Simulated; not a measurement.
# Er4InHo3DyNi2, PBE: a self-consistent calculation at fixed positions

Program: an electronic-structure code (development build), plane waves with its own PAW datasets. The cell is a crystal's, with a point defect. It was generated, and needn't be a real material.

## Input

Lengths are in Å, energies in eV and positions fractional. Keys for the starting density, mixing and convergence are left out.

```yaml
crystal:
  lattice:
    - [-0.080868, 4.471416, -0.04069]
    - [8.121564, -2.383552, 0.163106]
    - [2.206156, 0.021575, -7.00851]
  atoms:
    - { symbol: Er, position: [0.371372, 0.826944, 0.378368] }
    - { symbol: Er, position: [0.580305, 0.176398, 0.617782] }
    - { symbol: Er, position: [0.357946, 0.695863, 0.93448] }
    - { symbol: Er, position: [0.665062, 0.318426, 0.065943] }
    - { symbol: In, position: [0.990558, 0.012017, 0.006969] }
    - { symbol: Ho, position: [0.216246, 0.412199, 0.740999] }
    - { symbol: Ho, position: [0.799714, 0.600565, 0.252687] }
    - { symbol: Ho, position: [0.0838, 0.145446, 0.334669] }
    - { symbol: Dy, position: [0.911224, 0.853473, 0.673583] }
    - { symbol: Ni, position: [0.208036, 0.434079, 0.370586] }
    - { symbol: Ni, position: [0.773965, 0.563377, 0.631894] }
kpoints:
  mp_grid: { grid: [4, 3, 3], shift: [0.0, 0.0, 0.5] }
magnetization:
  spin_polarized: false
scf:
  occupations: { method: fermi_dirac }
  lower_state_search: "off"
hamiltonian:
  pseudopotentials: { kind: paw }
  xc: pbe
basis:
  ecutwfc: 420
```

## Result

- Free energy: -110174.1470 eV per cell, -10015.8315 eV per atom (its zero depends on the PAW datasets)
- Energy extrapolated to zero smearing: -110171.9391 eV per cell
- Valence electrons: 220
- k-points at the start of the run: 19
- Spin: not polarised

Electrons near each atom are the smooth valence density's integral over a sphere (radii in Å: Er 1.40, In 1.40, Ho 1.40, Dy 1.40, Ni 1.38). The spheres may overlap, only waves up to 11 Å⁻¹ are summed, and the values aren't ionic charges.

| Atom | Electrons |
|---|---|
| Er 1 | 20.09 |
| Er 2 | 20.09 |
| Er 3 | 20.15 |
| Er 4 | 20.12 |
| In 5 | 11.57 |
| Ho 6 | 19.26 |
| Ho 7 | 19.23 |
| Ho 8 | 19.33 |
| Dy 9 | 18.25 |
| Ni 10 | 17.73 |
| Ni 11 | 17.77 |

Long-wave Fourier components of the smooth valence density, as its integral over the cell times exp(-iG·r), in electrons:

| h k l | d, Å | Re | Im |
|---|---|---|---|
| 0 1 0 | 7.747 | -25.7 | -0.07 |
| 0 0 1 | 7.046 | -23.6 | -1.16 |
| 0 1 1 | 6.153 | -8.68 | 0.19 |
| 0 1 -1 | 4.603 | 1.73 | 3.22 |
| 1 -1 0 | 4.340 | 6.08 | -2.37 |
| 1 0 0 | 4.249 | 4.90 | -2.30 |
| 0 2 1 | 3.892 | -20.3 | 1.95 |
| 0 2 0 | 3.873 | -9.65 | -0.42 |
| 1 -1 -1 | 3.803 | -4.21 | 1.00 |
| 1 0 1 | 3.800 | -14.1 | -0.88 |
| 0 1 2 | 3.617 | -1.43 | -0.11 |
| 1 -1 1 | 3.596 | -3.72 | 6.47 |
| 0 0 2 | 3.523 | -14.9 | -0.31 |
| 1 0 -1 | 3.496 | 1.69 | 11.4 |

This state isn't known to be the ground state.
